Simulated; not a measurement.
# Lu2Ni4, r2SCAN0: a self-consistent calculation at fixed positions

Program: an electronic-structure code (development build), plane waves with its own PAW datasets. The cell is a known structure type with other elements put in, at an estimated volume. It was generated, and needn't be a real material.

## Input

Lengths are in Å, energies in eV and positions fractional. Keys for the starting density, mixing and convergence are left out.

```yaml
crystal:
  lattice:
    - [0.0, 3.541712, 3.541712]
    - [3.541712, 0.0, 3.541712]
    - [3.541712, 3.541712, 0.0]
  atoms:
    - { symbol: Lu, position: [0.0, 0.0, 0.0] }
    - { symbol: Lu, position: [0.25, 0.25, 0.25] }
    - { symbol: Ni, position: [0.625, 0.625, 0.625] }
    - { symbol: Ni, position: [0.125, 0.625, 0.625] }
    - { symbol: Ni, position: [0.625, 0.625, 0.125] }
    - { symbol: Ni, position: [0.625, 0.125, 0.625] }
kpoints:
  mp_grid: { grid: [3, 3, 3], shift: [0, 0, 0] }
magnetization:
  spin_polarized: false
scf:
  occupations: { method: fermi_dirac, width: 0.0898 }
hamiltonian:
  pseudopotentials: { kind: paw }
  xc: r2scan0
basis:
  ecutwfc: 500
```

## Result

The hybrid ran on the mesh above. Its free energy and density were then corrected to a 5×5×5 mesh, by adding the change that an r2SCAN run showed between the two meshes.

- Free energy: -52848.8684 eV per cell, -8808.1447 eV per atom (its zero depends on the PAW datasets)
- Valence electrons: 122
- k-points at the start of the run: 4
- Spin: not polarised

Electrons near each atom are the smooth valence density's integral over a sphere (radii in Å: Lu 1.40, Ni 1.38). The spheres may overlap, only waves up to 11 Å⁻¹ are summed, and the values aren't ionic charges.

| Atom | Electrons |
|---|---|
| Lu 1 | 22.85 |
| Lu 2 | 22.85 |
| Ni 3 | 17.86 |
| Ni 4 | 17.86 |
| Ni 5 | 17.86 |
| Ni 6 | 17.86 |

Long-wave Fourier components of the smooth valence density, as its integral over the cell times exp(-iG·r), in electrons:

| h k l | d, Å | Re | Im |
|---|---|---|---|
| 0 0 1 | 4.090 | -1.93 | 1.93 |
| 0 1 0 | 4.090 | -1.93 | 1.93 |
| 1 0 0 | 4.090 | -1.93 | 1.93 |
| 1 1 1 | 4.090 | -1.93 | -1.93 |
| 0 1 -1 | 2.504 | 30.5 | 0.00 |
| 1 0 -1 | 2.504 | 30.5 | 0.00 |
| 1 1 2 | 2.504 | 30.5 | 0.00 |
| 1 2 1 | 2.504 | 30.5 | 0.00 |
| 1 -1 0 | 2.504 | 30.5 | 0.00 |
| 2 1 1 | 2.504 | 30.5 | 0.00 |
| 0 1 2 | 2.136 | 29.1 | 29.1 |
| 0 2 1 | 2.136 | 29.1 | 29.1 |
| 1 0 2 | 2.136 | 29.1 | 29.1 |
| 1 1 -1 | 2.136 | 29.1 | -29.1 |

This state isn't known to be the ground state.
